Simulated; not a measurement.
# Ni2Hg2, PBE: a self-consistent calculation at fixed positions

Program: an electronic-structure code (development build), plane waves with its own PAW datasets. The cell is a known structure type with other elements put in, then strained and with its atoms displaced. It was generated, and needn't be a real material.

## Input

Lengths are in Å, energies in eV and positions fractional. Keys for the starting density, mixing and convergence are left out.

```yaml
crystal:
  lattice:
    - [3.922224, 0.025855, -0.043743]
    - [-1.938721, 3.434856, 0.004059]
    - [-0.056156, -0.026404, 5.081861]
  atoms:
    - { symbol: Ni, position: [0.390846, 0.66096, 0.250604] }
    - { symbol: Ni, position: [0.693019, 0.282045, 0.719605] }
    - { symbol: Hg, position: [0.85881, 0.933247, 0.995277] }
    - { symbol: Hg, position: [0.05181, 0.004415, 0.530782] }
kpoints:
  mp_grid: { grid: [5, 5, 4], shift: [0.0, 0.5, 0.5] }
magnetization:
  spin_polarized: false
scf:
  occupations: { method: fermi_dirac }
  lower_state_search: "off"
hamiltonian:
  pseudopotentials: { kind: paw }
  xc: pbe
basis:
  ecutwfc: 420
```

## Result

- Free energy: -39301.6900 eV per cell, -9825.4225 eV per atom (its zero depends on the PAW datasets)
- Energy extrapolated to zero smearing: -39301.6553 eV per cell
- Valence electrons: 76
- k-points at the start of the run: 50
- Spin: not polarised

Electrons near each atom are the smooth valence density's integral over a sphere (radii in Å: Ni 1.38, Hg 1.40). The spheres may overlap, only waves up to 11 Å⁻¹ are summed, and the values aren't ionic charges.

| Atom | Electrons |
|---|---|
| Ni 1 | 17.85 |
| Ni 2 | 17.89 |
| Hg 3 | 19.18 |
| Hg 4 | 19.01 |

Long-wave Fourier components of the smooth valence density, as its integral over the cell times exp(-iG·r), in electrons:

| h k l | d, Å | Re | Im |
|---|---|---|---|
| 0 0 1 | 5.081 | -2.83 | 3.41 |
| 0 1 0 | 3.447 | 15.9 | 3.32 |
| 1 0 0 | 3.428 | 5.44 | 10.7 |
| 1 -1 0 | 3.390 | 11.2 | 8.81 |
| 1 0 -1 | 2.874 | 17.5 | 2.55 |
| 0 1 -1 | 2.866 | -24.3 | 0.56 |
| 0 1 1 | 2.839 | 23.6 | 14.6 |
| 1 -1 -1 | 2.838 | -18.9 | 16.9 |
| 1 0 1 | 2.810 | -22.5 | 18.6 |
| 1 -1 1 | 2.802 | 21.9 | 3.10 |
| 0 0 2 | 2.540 | -3.61 | -7.94 |
| 1 0 -2 | 2.065 | 21.7 | 2.57 |
| 0 1 -2 | 2.055 | 26.8 | 5.58 |
| 1 -1 -2 | 2.047 | 27.3 | -4.83 |

This state isn't known to be the ground state.
